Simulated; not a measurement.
# Cl6Nb2, PBEsol: a self-consistent calculation at fixed positions

Program: an electronic-structure code (development build), plane waves with its own PAW datasets. The cell is a known structure type with other elements put in, then strained and with its atoms displaced. It was generated, and needn't be a real material.

## Input

Lengths are in Å, energies in eV and positions fractional. Keys for the starting density, mixing and convergence are left out.

```yaml
crystal:
  lattice:
    - [6.408036, 0.067037, 0.098591]
    - [-3.145962, 5.25886, 0.150899]
    - [0.091515, 0.214574, 5.733437]
  atoms:
    - { symbol: Cl, position: [0.276658, 0.994648, 0.239275] }
    - { symbol: Cl, position: [0.324955, 0.348967, 0.749523] }
    - { symbol: Cl, position: [0.006011, 0.323188, 0.237779] }
    - { symbol: Cl, position: [0.705187, 0.008939, 0.753339] }
    - { symbol: Cl, position: [0.67711, 0.706738, 0.236462] }
    - { symbol: Cl, position: [0.993665, 0.685166, 0.752035] }
    - { symbol: Nb, position: [0.011375, 0.006057, 0.989009] }
    - { symbol: Nb, position: [0.988211, 0.963011, 0.503121] }
kpoints:
  mp_grid: { grid: [3, 4, 3], shift: [0.5, 0.5, 0.0] }
magnetization:
  spin_polarized: false
scf:
  occupations: { method: fermi_dirac }
  lower_state_search: "off"
hamiltonian:
  pseudopotentials: { kind: paw }
  xc: pbesol
basis:
  ecutwfc: 420
```

## Result

- Free energy: -15364.0733 eV per cell, -1920.5092 eV per atom (its zero depends on the PAW datasets)
- Energy extrapolated to zero smearing: -15363.9059 eV per cell
- Valence electrons: 68
- k-points at the start of the run: 18
- Spin: not polarised

Electrons near each atom are the smooth valence density's integral over a sphere (radii in Å: Cl 1.28, Nb 1.40). The spheres may overlap, only waves up to 11 Å⁻¹ are summed, and the values aren't ionic charges.

| Atom | Electrons |
|---|---|
| Cl 1 | 6.42 |
| Cl 2 | 6.23 |
| Cl 3 | 6.24 |
| Cl 4 | 6.30 |
| Cl 5 | 6.30 |
| Cl 6 | 6.43 |
| Nb 7 | 11.72 |
| Nb 8 | 11.71 |

Long-wave Fourier components of the smooth valence density, as the integral over the cell of the density times exp(-iG·r), in electrons:

| h k l | d, Å | Re | Im |
|---|---|---|---|
| 0 0 1 | 5.719 | 1.49 | 0.99 |
| 1 0 0 | 5.525 | 24.4 | -0.05 |
| 1 -1 0 | 5.429 | 24.3 | -0.29 |
| 0 1 0 | 5.280 | 21.7 | 2.70 |
| 1 0 1 | 4.109 | -0.92 | -1.00 |
| 0 1 1 | 4.033 | 0.57 | -2.67 |
| 1 -1 -1 | 3.963 | 0.38 | 0.74 |
| 1 -1 1 | 3.913 | 0.07 | 1.66 |
| 1 0 -1 | 3.850 | 1.17 | -1.23 |
| 0 1 -1 | 3.743 | 0.11 | -1.69 |
| 2 -1 0 | 3.202 | 1.85 | -2.90 |
| 1 1 0 | 3.111 | 4.85 | 2.30 |
| 1 -2 0 | 3.060 | 3.62 | -4.08 |
| 0 0 2 | 2.860 | -6.81 | -0.68 |

This state isn't known to be the ground state.
